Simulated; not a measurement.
# Cs4O8Li2V2, PBE: a self-consistent calculation at fixed positions

Program: an electronic-structure code (development build), plane waves with its own PAW datasets. The cell is strained, with displaced atoms. It was generated, and needn't be a real material.

## Input

Lengths are in Å, energies in eV and positions fractional. Keys for the starting density, mixing and convergence are left out.

```yaml
crystal:
  lattice:
    - [6.127438, -0.035735, 0.068274]
    - [3.099501, -6.24326, 0.024247]
    - [-0.0912, -0.013194, -8.22376]
  atoms:
    - { symbol: Cs, position: [0.388994, 0.215243, 0.042885] }
    - { symbol: Cs, position: [0.60686, 0.784626, 0.554199] }
    - { symbol: O, position: [0.343099, 0.285928, 0.414064] }
    - { symbol: O, position: [0.637502, 0.717026, 0.908337] }
    - { symbol: O, position: [0.101474, 0.3306, 0.711341] }
    - { symbol: O, position: [0.897882, 0.674143, 0.204746] }
    - { symbol: O, position: [0.556066, 0.331377, 0.713148] }
    - { symbol: O, position: [0.410269, 0.676268, 0.215322] }
    - { symbol: Li, position: [0.799606, 0.404698, 0.815435] }
    - { symbol: Li, position: [0.201502, 0.613355, 0.327365] }
    - { symbol: Cs, position: [0.943428, 0.137095, 0.409851] }
    - { symbol: Cs, position: [0.06477, 0.860302, 0.909544] }
    - { symbol: O, position: [0.159821, 0.680368, 0.560533] }
    - { symbol: O, position: [0.830314, 0.325332, 0.058017] }
    - { symbol: V, position: [0.295522, 0.396203, 0.608622] }
    - { symbol: V, position: [0.707838, 0.599713, 0.105065] }
kpoints:
  mp_grid: { grid: [4, 3, 3], shift: [0.0, 0.0, 0.0] }
magnetization:
  spin_polarized: false
scf:
  occupations: { method: fermi_dirac }
  lower_state_search: "off"
hamiltonian:
  pseudopotentials: { kind: paw }
  xc: pbe
basis:
  ecutwfc: 420
```

## Result

- Free energy: -33472.5389 eV per cell, -2092.0337 eV per atom (its zero depends on the PAW datasets)
- Energy extrapolated to zero smearing: -33472.5389 eV per cell
- Valence electrons: 116
- k-points at the start of the run: 19
- Spin: not polarised

Electrons near each atom are the smooth valence density's integral over a sphere (radii in Å: Cs 1.40, O 0.95, Li 1.40, V 1.40). The spheres may overlap, only waves up to 11 Å⁻¹ are summed, and the values aren't ionic charges.

| Atom | Electrons |
|---|---|
| Cs 1 | 6.70 |
| Cs 2 | 6.70 |
| O 3 | 5.65 |
| O 4 | 5.64 |
| O 5 | 5.72 |
| O 6 | 5.71 |
| O 7 | 5.73 |
| O 8 | 5.59 |
| Li 9 | 3.50 |
| Li 10 | 3.78 |
| Cs 11 | 6.70 |
| Cs 12 | 6.70 |
| O 13 | 5.64 |
| O 14 | 5.66 |
| V 15 | 14.71 |
| V 16 | 14.21 |

Long-wave Fourier components of the smooth valence density, as its integral over the cell times exp(-iG·r), in electrons:

| h k l | d, Å | Re | Im |
|---|---|---|---|
| 0 0 1 | 8.222 | 0.20 | 1.10 |
| 0 1 0 | 6.225 | -29.0 | 0.45 |
| 1 1 0 | 5.522 | -7.09 | 0.15 |
| 1 0 0 | 5.471 | -4.67 | -1.76 |
| 0 1 1 | 4.971 | 11.6 | 9.39 |
| 0 1 -1 | 4.955 | -12.2 | 10.5 |
| 1 1 -1 | 4.624 | 9.64 | -20.9 |
| 1 0 -1 | 4.601 | -9.16 | 25.3 |
| 1 1 1 | 4.545 | -9.25 | -23.1 |
| 1 0 1 | 4.511 | 8.43 | 23.1 |
| 0 0 2 | 4.111 | 7.51 | -20.0 |
| 1 2 0 | 3.455 | 17.4 | 1.18 |
| 0 1 2 | 3.436 | 6.47 | 19.9 |
| 0 1 -2 | 3.425 | 6.06 | -20.8 |

This state isn't known to be the ground state.
